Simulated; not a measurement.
# CeSi2Bi2C, r2SCAN +U: a self-consistent calculation at fixed positions

Program: an electronic-structure code (development build), plane waves with its own PAW datasets. The cell is a known structure type with other elements put in, at an estimated volume. It was generated, and needn't be a real material.

## Input

Lengths are in Å, energies in eV and positions fractional. Keys for the starting density, mixing and convergence are left out.

```yaml
crystal:
  lattice:
    - [4.578435, 0.0, 0.0]
    - [0.0, 4.578435, 0.0]
    - [0.0, 0.0, 6.03044]
  atoms:
    - { symbol: Ce, position: [0.0, 0.0, 0.0] }
    - { symbol: Si, position: [0.5, 0.5, 0.224] }
    - { symbol: Si, position: [0.5, 0.5, 0.776] }
    - { symbol: Bi, position: [0.0, 0.5, 0.5] }
    - { symbol: Bi, position: [0.5, 0.0, 0.5] }
    - { symbol: C, position: [0.0, 0.0, 0.5] }
kpoints:
  mp_grid: { grid: [4, 4, 3], shift: [0.0, 0.0, 0.5] }
magnetization:
  spin_polarized: false
scf:
  occupations: { method: fermi_dirac, width: 0.1294 }
hamiltonian:
  pseudopotentials: { kind: paw }
  xc: r2scan
  hubbard:
    projectors: all-electron-ortho-atomic
    sites: [{ species: Ce, l: f, u: 4.93, j: 0.43 }]
basis:
  ecutwfc: 500
```

## Result

- Free energy: -32935.3063 eV per cell, -5489.2177 eV per atom (its zero depends on the PAW datasets)
- Energy extrapolated to zero smearing: -32935.2032 eV per cell
- Valence electrons: 54
- k-points at the start of the run: 12
- Spin: not polarised

Electrons near each atom are the smooth valence density's integral over a sphere (radii in Å: Ce 1.40, Si 1.40, Bi 1.40, C 1.06). The spheres may overlap, only waves up to 11 Å⁻¹ are summed, and the values aren't ionic charges.

| Atom | Electrons |
|---|---|
| Ce 1 | 9.17 |
| Si 2 | 3.27 |
| Si 3 | 3.27 |
| Bi 4 | 13.05 |
| Bi 5 | 13.05 |
| C 6 | 3.77 |

Eigenvalues of the Hubbard occupation matrices (for one spin):

- Ce 1 4f: 0.00 0.00 0.00 0.01 0.01 0.02 0.53

Long-wave Fourier components of the smooth valence density, as its integral over the cell times exp(-iG·r), in electrons:

| h k l | d, Å | Re | Im |
|---|---|---|---|
| 0 0 1 | 6.030 | -18.4 | 0.00 |
| 0 1 0 | 4.578 | 6.04 | 0.00 |
| 1 0 0 | 4.578 | 6.04 | 0.00 |
| 0 1 1 | 3.647 | 2.51 | 0.00 |
| 0 1 -1 | 3.647 | 2.51 | 0.00 |
| 1 0 1 | 3.647 | 2.51 | 0.00 |
| 1 0 -1 | 3.647 | 2.51 | 0.00 |
| 1 1 0 | 3.237 | -6.66 | 0.00 |
| 1 -1 0 | 3.237 | -6.66 | 0.00 |
| 0 0 2 | 3.015 | 20.6 | 0.00 |
| 1 1 1 | 2.852 | 17.0 | 0.00 |
| 1 1 -1 | 2.852 | 17.0 | 0.00 |
| 1 -1 1 | 2.852 | 17.0 | 0.00 |
| 1 -1 -1 | 2.852 | 17.0 | 0.00 |

This state isn't known to be the ground state.
